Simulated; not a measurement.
# Sr2O6NH3, r2SCAN: a self-consistent calculation at fixed positions

Program: an electronic-structure code (development build), plane waves with its own PAW datasets. The cell is a slab in vacuum. It was generated, and needn't be a real material.

## Input

Lengths are in Å, energies in eV and positions fractional. Keys for the starting density, mixing and convergence are left out.

```yaml
crystal:
  lattice:
    - [7.388532, 0.0, 0.0]
    - [2.982293, -5.751453, 0.0]
    - [0.0, 0.0, 19.59818449]
  atoms:
    - { symbol: Sr, position: [0.424198, 0.775672, 0.56628636] }
    - { symbol: Sr, position: [0.178307, 0.394861, 0.51684289] }
    - { symbol: O, position: [0.931393, 0.222675, 0.46107333] }
    - { symbol: O, position: [0.073587, 0.863192, 0.49384373] }
    - { symbol: O, position: [0.789554, 0.01843, 0.43552358] }
    - { symbol: "N", position: [0.920535, 0.043761, 0.46342659] }
    - { symbol: O, position: [0.397236, 0.022476, 0.45523674] }
    - { symbol: O, position: [0.797979, 0.643565, 0.54142865] }
    - { symbol: O, position: [0.468137, 0.479579, 0.47091978] }
    - { symbol: H, position: [0.289888, 0.018851, 0.43371364] }
    - { symbol: H, position: [0.788249, 0.781102, 0.54248695] }
    - { symbol: H, position: [0.569129, 0.36753, 0.49510108] }
kpoints:
  mp_grid: { grid: [3, 3, 1], shift: [0.5, 0.0, 0.0] }
magnetization:
  spin_polarized: false
scf:
  occupations: { method: fermi_dirac, width: 0.0233 }
  lower_state_search: "off"
hamiltonian:
  pseudopotentials: { kind: paw }
  xc: r2scan
efield:
  axis: 3
  dipole_correction: true
  amplitude: -0.212
basis:
  ecutwfc: 500
```

## Result

- Free energy: -10950.3238 eV per cell, -912.5270 eV per atom (its zero depends on the PAW datasets)
- Energy extrapolated to zero smearing: -10950.3236 eV per cell
- Valence electrons: 64
- k-points at the start of the run: 5
- Spin: not polarised

Electrons near each atom are the smooth valence density's integral over a sphere (radii in Å: Sr 1.40, O 0.95, N 1.02, H 0.66). The spheres may overlap, only waves up to 11 Å⁻¹ are summed, and the values aren't ionic charges.

| Atom | Electrons |
|---|---|
| Sr 1 | 8.00 |
| Sr 2 | 7.99 |
| O 3 | 6.12 |
| O 4 | 5.88 |
| O 5 | 6.09 |
| N 6 | 6.95 |
| O 7 | 5.82 |
| O 8 | 5.90 |
| O 9 | 5.81 |
| H 10 | 1.23 |
| H 11 | 1.40 |
| H 12 | 1.27 |

Long-wave Fourier components of the smooth valence density, as its integral over the cell times exp(-iG·r), in electrons:

| h k l | d, Å | Re | Im |
|---|---|---|---|
| 0 0 1 | 19.598 | -60.9 | -1.89 |
| 0 0 2 | 9.799 | 52.4 | 3.97 |
| 1 0 0 | 6.559 | 2.40 | -1.84 |
| 0 0 3 | 6.533 | -40.3 | -6.12 |
| 1 0 1 | 6.220 | -0.76 | -0.11 |
| 1 0 -1 | 6.220 | -4.91 | 4.16 |
| 1 1 0 | 5.865 | 4.63 | -3.33 |
| 0 1 0 | 5.752 | 6.07 | 3.11 |
| 1 1 1 | 5.619 | -0.96 | -0.73 |
| 1 1 -1 | 5.619 | -7.96 | 6.35 |
| 0 1 1 | 5.519 | -11.3 | -7.88 |
| 0 1 -1 | 5.519 | 0.63 | 2.75 |
| 1 0 2 | 5.451 | 0.37 | 1.05 |
| 1 0 -2 | 5.451 | 7.53 | -6.17 |

This state isn't known to be the ground state.
